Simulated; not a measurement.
# Sb2Na2Ti2O, r2SCAN: a self-consistent calculation at fixed positions

Program: an electronic-structure code (development build), plane waves with its own PAW datasets. The cell is strained, with displaced atoms. It was generated, and needn't be a real material.

## Input

Lengths are in Å, energies in eV and positions fractional. Keys for the starting density, mixing and convergence are left out.

```yaml
crystal:
  lattice:
    - [0.078325, 4.127669, 0.060732]
    - [4.104268, 0.078325, -0.016368]
    - [2.123929, 1.981917, -8.43559]
  atoms:
    - { symbol: Sb, position: [0.145138, 0.135228, 0.749991] }
    - { symbol: Sb, position: [0.887585, 0.897314, 0.238722] }
    - { symbol: Na, position: [0.32021, 0.31327, 0.362528] }
    - { symbol: Na, position: [0.697941, 0.687446, 0.623684] }
    - { symbol: Ti, position: [0.473435, 0.998195, 0.99499] }
    - { symbol: Ti, position: [0.988186, 0.511816, 0.997301] }
    - { symbol: O, position: [0.495794, 0.496811, 0.99812] }
kpoints:
  mp_grid: { grid: [5, 5, 2], shift: [0.5, 0.5, 0.5] }
magnetization:
  spin_polarized: true
scf:
  occupations: { method: fermi_dirac, width: 0.0505 }
hamiltonian:
  pseudopotentials: { kind: paw }
  xc: r2scan
basis:
  ecutwfc: 500
```

## Result

- Free energy: -21558.7993 eV per cell, -3079.8285 eV per atom (its zero depends on the PAW datasets)
- Energy extrapolated to zero smearing: -21558.7939 eV per cell
- Valence electrons: 78
- k-points at the start of the run: 25
- Spin: collinear
- Total spin moment of the cell: about 0.0 μB

Electrons near each atom are the smooth valence density's integral over a sphere (radii in Å: Sb 1.40, Na 1.40, Ti 1.40, O 0.95). The spheres may overlap, only waves up to 11 Å⁻¹ are summed, and the values aren't ionic charges. The spin moments are the program's own, from other spheres that don't overlap.

| Atom | Electrons | Spin moment, μB |
|---|---|---|
| Sb 1 | 13.28 | 0.00 |
| Sb 2 | 13.29 | 0.00 |
| Na 3 | 8.29 | 0.00 |
| Na 4 | 8.29 | 0.00 |
| Ti 5 | 11.06 | -0.11 |
| Ti 6 | 11.03 | 0.11 |
| O 7 | 5.77 | 0.00 |

Long-wave Fourier components of the smooth valence density, as its integral over the cell times exp(-iG·r), in electrons:

| h k l | d, Å | Re | Im |
|---|---|---|---|
| 0 0 1 | 8.455 | 17.4 | 0.14 |
| 0 0 2 | 4.227 | -0.40 | -0.70 |
| 1 0 0 | 4.034 | 4.66 | -2.22 |
| 0 1 1 | 3.994 | 4.32 | -0.56 |
| 1 0 1 | 3.980 | 5.19 | -2.17 |
| 0 1 0 | 3.978 | 5.27 | -0.97 |
| 1 0 -1 | 3.376 | -5.33 | -0.13 |
| 0 1 2 | 3.330 | -4.90 | 2.23 |
| 0 1 -1 | 3.303 | -4.19 | 1.65 |
| 1 0 2 | 3.283 | -3.60 | -0.42 |
| 1 1 1 | 2.966 | 20.8 | -4.59 |
| 1 -1 0 | 2.854 | 20.6 | -2.83 |
| 0 0 3 | 2.818 | 26.3 | 2.27 |
| 1 1 0 | 2.811 | -18.4 | -0.54 |

This state isn't known to be the ground state.
